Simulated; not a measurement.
# KCrF6Na2, a composed functional: a self-consistent calculation at fixed positions

Program: an electronic-structure code (development build), plane waves with its own PAW datasets. The cell is a known structure type with other elements put in, then strained and with its atoms displaced. It was generated, and needn't be a real material.

## Input

Lengths are in Å, energies in eV and positions fractional. Keys for the starting density, mixing and convergence are left out.

```yaml
crystal:
  lattice:
    - [0.003108, 4.046984, 4.176664]
    - [4.176116, 0.011928, 4.167843]
    - [4.245327, 4.107374, -0.057283]
  atoms:
    - { symbol: K, position: [0.508469, 0.505093, 0.488728] }
    - { symbol: Cr, position: [0.008739, 0.996158, 0.989975] }
    - { symbol: F, position: [0.784653, 0.218498, 0.213768] }
    - { symbol: F, position: [0.207884, 0.787063, 0.212469] }
    - { symbol: F, position: [0.219134, 0.779249, 0.790018] }
    - { symbol: F, position: [0.775873, 0.214632, 0.791763] }
    - { symbol: F, position: [0.205198, 0.214775, 0.784873] }
    - { symbol: F, position: [0.774521, 0.782675, 0.218983] }
    - { symbol: Na, position: [0.259666, 0.252494, 0.239399] }
    - { symbol: Na, position: [0.766933, 0.744445, 0.749886] }
kpoints:
  mp_grid: { grid: [4, 4, 4], shift: [0.5, 0.5, 0.5] }
magnetization:
  spin_polarized: false
scf:
  occupations: { method: fermi_dirac }
  lower_state_search: "off"
hamiltonian:
  pseudopotentials: { kind: paw }
  xc: { exchange: { pbe: 0.17, slater: 0.83 }, correlation: pbe }
basis:
  ecutwfc: 420
```

## Result

- Free energy: -12455.8519 eV per cell, -1245.5852 eV per atom (its zero depends on the PAW datasets)
- Energy extrapolated to zero smearing: -12455.6577 eV per cell
- Valence electrons: 83
- k-points at the start of the run: 32
- Spin: not polarised

Electrons near each atom are the smooth valence density's integral over a sphere (radii in Å: K 1.40, Cr 1.40, F 0.96, Na 1.40). The spheres may overlap, only waves up to 11 Å⁻¹ are summed, and the values aren't ionic charges.

| Atom | Electrons |
|---|---|
| K 1 | 8.07 |
| Cr 2 | 16.33 |
| F 3 | 6.70 |
| F 4 | 6.77 |
| F 5 | 6.74 |
| F 6 | 6.75 |
| F 7 | 6.74 |
| F 8 | 6.70 |
| Na 9 | 8.08 |
| Na 10 | 8.08 |

Long-wave Fourier components of the smooth valence density, as its integral over the cell times exp(-iG·r), in electrons:

| h k l | d, Å | Re | Im |
|---|---|---|---|
| 0 0 1 | 4.874 | 14.0 | 0.09 |
| 1 1 1 | 4.787 | 12.9 | 0.71 |
| 1 0 0 | 4.779 | 13.1 | 0.06 |
| 0 1 0 | 4.768 | 12.3 | 0.50 |
| 0 1 1 | 4.208 | 16.3 | 0.32 |
| 1 1 0 | 4.200 | 16.4 | -0.08 |
| 1 0 1 | 4.071 | 16.3 | 0.87 |
| 1 0 -1 | 2.996 | 18.4 | -3.32 |
| 1 1 2 | 2.951 | 18.8 | 1.68 |
| 1 2 1 | 2.950 | 18.4 | -0.39 |
| 0 1 -1 | 2.940 | 18.5 | -1.25 |
| 2 1 1 | 2.906 | 18.4 | -4.48 |
| 1 -1 0 | 2.901 | 18.0 | -1.80 |
| 0 1 2 | 2.555 | 1.90 | 0.74 |

This state isn't known to be the ground state.
